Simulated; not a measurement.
# Mg2C2O6P, PBE: a self-consistent calculation at fixed positions

Program: an electronic-structure code (development build), plane waves with its own PAW datasets. The cell is a crystal's, with a point defect. It was generated, and needn't be a real material.

## Input

Lengths are in Å, energies in eV and positions fractional. Keys for the starting density, mixing and convergence are left out.

```yaml
crystal:
  lattice:
    - [4.702782, 0.100728, -0.024883]
    - [-2.264158, 4.307162, 0.116195]
    - [-2.349177, 1.53148, 5.556763]
  atoms:
    - { symbol: Mg, position: [0.992892, 0.993032, 0.982466] }
    - { symbol: Mg, position: [0.51176, 0.498425, 0.478606] }
    - { symbol: C, position: [0.252327, 0.752691, 0.741089] }
    - { symbol: C, position: [0.758621, 0.262595, 0.253127] }
    - { symbol: O, position: [0.540085, 0.739479, 0.752982] }
    - { symbol: O, position: [0.250243, 0.032533, 0.743496] }
    - { symbol: O, position: [0.955477, 0.474438, 0.739292] }
    - { symbol: O, position: [0.483876, 0.24489, 0.282271] }
    - { symbol: O, position: [0.792322, 0.011109, 0.23182] }
    - { symbol: O, position: [0.032694, 0.521307, 0.244418] }
    - { symbol: P, position: [0.121629, 0.953302, 0.442019] }
kpoints:
  mp_grid: { grid: [5, 4, 3], shift: [0.5, 0.5, 0.5] }
magnetization:
  spin_polarized: false
scf:
  occupations: { method: methfessel_paxton, width: 0.0963 }
  lower_state_search: "off"
hamiltonian:
  pseudopotentials: { kind: paw }
  xc: pbe
basis:
  ecutwfc: 420
```

## Result

- Free energy: -8502.4109 eV per cell, -772.9464 eV per atom (its zero depends on the PAW datasets)
- Energy extrapolated to zero smearing: -8502.4110 eV per cell
- Valence electrons: 69
- k-points at the start of the run: 30
- Spin: not polarised

Electrons near each atom are the smooth valence density's integral over a sphere (radii in Å: Mg 1.40, C 1.06, O 0.95, P 1.39). The spheres may overlap, only waves up to 11 Å⁻¹ are summed, and the values aren't ionic charges.

| Atom | Electrons |
|---|---|
| Mg 1 | 9.08 |
| Mg 2 | 9.31 |
| C 3 | 5.40 |
| C 4 | 5.38 |
| O 5 | 5.87 |
| O 6 | 5.91 |
| O 7 | 5.80 |
| O 8 | 5.95 |
| O 9 | 6.04 |
| O 10 | 5.89 |
| P 11 | 6.46 |

Long-wave Fourier components of the smooth valence density, as its integral over the cell times exp(-iG·r), in electrons:

| h k l | d, Å | Re | Im |
|---|---|---|---|
| 0 0 1 | 5.505 | -4.39 | -1.08 |
| 0 1 0 | 4.159 | 2.04 | -0.42 |
| 1 0 0 | 4.091 | 3.41 | -0.18 |
| 1 -1 -1 | 3.977 | -0.78 | 4.22 |
| 0 1 1 | 3.927 | 0.67 | 1.59 |
| 1 0 -1 | 3.731 | 4.48 | 2.79 |
| 1 -1 0 | 3.601 | 5.34 | -3.34 |
| 1 0 1 | 2.966 | 22.0 | 1.80 |
| 1 -1 -2 | 2.944 | 20.2 | -6.53 |
| 0 1 -1 | 2.926 | 23.5 | -0.05 |
| 0 0 2 | 2.752 | -14.0 | 3.73 |
| 0 1 2 | 2.693 | 2.79 | 1.42 |
| 1 0 -2 | 2.583 | -1.43 | 1.83 |
| 1 -1 1 | 2.524 | 0.16 | 3.61 |

This state isn't known to be the ground state.
